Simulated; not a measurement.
# Br4Be2, r2SCAN: a self-consistent calculation at fixed positions

Program: an electronic-structure code (development build), plane waves with its own PAW datasets. The cell is a known structure type with other elements put in, at an estimated volume. It was generated, and needn't be a real material.

## Input

Lengths are in Å, energies in eV and positions fractional. Keys for the starting density, mixing and convergence are left out.

```yaml
crystal:
  lattice:
    - [0.0, 0.0, 5.455797]
    - [5.516336, 0.0, 0.0]
    - [2.758168, 5.118137, -2.727899]
  atoms:
    - { symbol: Br, position: [0.11171, 0.09529, 0.22342] }
    - { symbol: Br, position: [0.88829, 0.90471, 0.77658] }
    - { symbol: Br, position: [0.38829, 0.31871, 0.77658] }
    - { symbol: Br, position: [0.61171, 0.68129, 0.22342] }
    - { symbol: Be, position: [0.25, 0.0, 0.0] }
    - { symbol: Be, position: [0.75, 0.0, 0.0] }
kpoints:
  mp_grid: { grid: [4, 4, 4], shift: [0.0, 0.0, 0.5] }
magnetization:
  spin_polarized: false
scf:
  occupations: { method: fermi_dirac }
  lower_state_search: "off"
hamiltonian:
  pseudopotentials: { kind: paw }
  xc: r2scan
basis:
  ecutwfc: 500
```

## Result

- Free energy: -11364.8069 eV per cell, -1894.1345 eV per atom (its zero depends on the PAW datasets)
- Energy extrapolated to zero smearing: -11364.8069 eV per cell
- Valence electrons: 32
- k-points at the start of the run: 17
- Spin: not polarised

Electrons near each atom are the smooth valence density's integral over a sphere (radii in Å: Br 1.40, Be 1.31). The spheres may overlap, only waves up to 11 Å⁻¹ are summed, and the values aren't ionic charges.

| Atom | Electrons |
|---|---|
| Br 1 | 6.26 |
| Br 2 | 6.26 |
| Br 3 | 6.26 |
| Br 4 | 6.26 |
| Be 5 | 2.54 |
| Be 6 | 2.54 |

Long-wave Fourier components of the smooth valence density, as its integral over the cell times exp(-iG·r), in electrons:

| h k l | d, Å | Re | Im |
|---|---|---|---|
| 0 0 1 | 5.118 | 5.89 | 0.00 |
| 0 1 0 | 4.856 | 6.34 | 0.00 |
| 0 1 1 | 4.856 | 6.34 | 0.00 |
| 1 1 1 | 3.091 | -11.5 | 0.00 |
| 1 1 -1 | 3.091 | 11.5 | 0.00 |
| 1 -1 0 | 3.091 | 11.5 | 0.00 |
| 1 -1 -2 | 3.091 | -11.5 | 0.00 |
| 0 1 2 | 2.902 | -0.66 | 0.00 |
| 0 1 -1 | 2.902 | -0.66 | 0.00 |
| 0 2 1 | 2.758 | -7.26 | 0.00 |
| 2 0 -1 | 2.728 | 8.87 | 0.00 |
| 0 0 2 | 2.559 | -6.81 | 0.00 |
| 0 2 0 | 2.428 | -0.61 | 0.00 |
| 0 2 2 | 2.428 | -0.61 | 0.00 |

This state isn't known to be the ground state.
